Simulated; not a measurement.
# Sn8Nb4, PBE: a self-consistent calculation at fixed positions

Program: an electronic-structure code (development build), plane waves with its own PAW datasets. The cell is disordered. It was generated, and needn't be a real material.

## Input

Lengths are in Å, energies in eV and positions fractional. Keys for the starting density, mixing and convergence are left out.

```yaml
crystal:
  lattice:
    - [5.334055, 1.115736, 1.030566]
    - [-0.237383, 7.363657, -0.095989]
    - [-0.340264, -0.716062, 7.113498]
  atoms:
    - { symbol: Sn, position: [0.494078, 0.979964, 0.047342] }
    - { symbol: Sn, position: [0.622452, 0.475661, 0.916826] }
    - { symbol: Sn, position: [0.395335, 0.755469, 0.733044] }
    - { symbol: Sn, position: [0.892225, 0.116326, 0.867423] }
    - { symbol: Nb, position: [0.394601, 0.706261, 0.306302] }
    - { symbol: Nb, position: [0.119944, 0.423108, 0.020122] }
    - { symbol: Nb, position: [0.054781, 0.089189, 0.452017] }
    - { symbol: Nb, position: [0.859972, 0.508787, 0.457186] }
    - { symbol: Sn, position: [0.560781, 0.016318, 0.525709] }
    - { symbol: Sn, position: [0.424614, 0.302664, 0.310333] }
    - { symbol: Sn, position: [0.897611, 0.738089, 0.813178] }
    - { symbol: Sn, position: [0.88878, 0.79939, 0.207312] }
kpoints:
  mp_grid: { grid: [4, 3, 3], shift: [0.5, 0.0, 0.5] }
magnetization:
  spin_polarized: false
scf:
  occupations: { method: fermi_dirac }
  lower_state_search: "off"
hamiltonian:
  pseudopotentials: { kind: paw }
  xc: pbe
basis:
  ecutwfc: 420
```

## Result

- Free energy: -66395.4049 eV per cell, -5532.9504 eV per atom (its zero depends on the PAW datasets)
- Energy extrapolated to zero smearing: -66395.2354 eV per cell
- Valence electrons: 164
- k-points at the start of the run: 18
- Spin: not polarised

Electrons near each atom are the smooth valence density's integral over a sphere (radii in Å: Sn 1.40, Nb 1.40). The spheres may overlap, only waves up to 11 Å⁻¹ are summed, and the values aren't ionic charges.

| Atom | Electrons |
|---|---|
| Sn 1 | 12.45 |
| Sn 2 | 12.46 |
| Sn 3 | 12.46 |
| Sn 4 | 12.39 |
| Nb 5 | 11.21 |
| Nb 6 | 11.15 |
| Nb 7 | 11.17 |
| Nb 8 | 11.06 |
| Sn 9 | 12.44 |
| Sn 10 | 12.36 |
| Sn 11 | 12.57 |
| Sn 12 | 12.51 |

Long-wave Fourier components of the smooth valence density, as its integral over the cell times exp(-iG·r), in electrons:

| h k l | d, Å | Re | Im |
|---|---|---|---|
| 0 1 0 | 7.198 | 6.03 | 15.3 |
| 0 0 1 | 7.043 | 6.41 | -4.51 |
| 1 0 0 | 5.413 | -7.03 | 12.1 |
| 0 1 -1 | 5.410 | -2.05 | -0.35 |
| 1 1 0 | 4.766 | -9.21 | -1.33 |
| 0 1 1 | 4.727 | -15.4 | 5.03 |
| 1 0 1 | 4.617 | -8.58 | 11.3 |
| 1 0 -1 | 4.028 | 14.6 | -0.85 |
| 1 1 1 | 4.013 | 12.2 | 20.0 |
| 1 -1 0 | 3.989 | -0.04 | 3.75 |
| 1 1 -1 | 3.885 | -13.4 | -4.20 |
| 1 -1 1 | 3.771 | -3.82 | -3.03 |
| 0 2 0 | 3.599 | 3.77 | -1.34 |
| 0 0 2 | 3.521 | 4.90 | 27.0 |

This state isn't known to be the ground state.
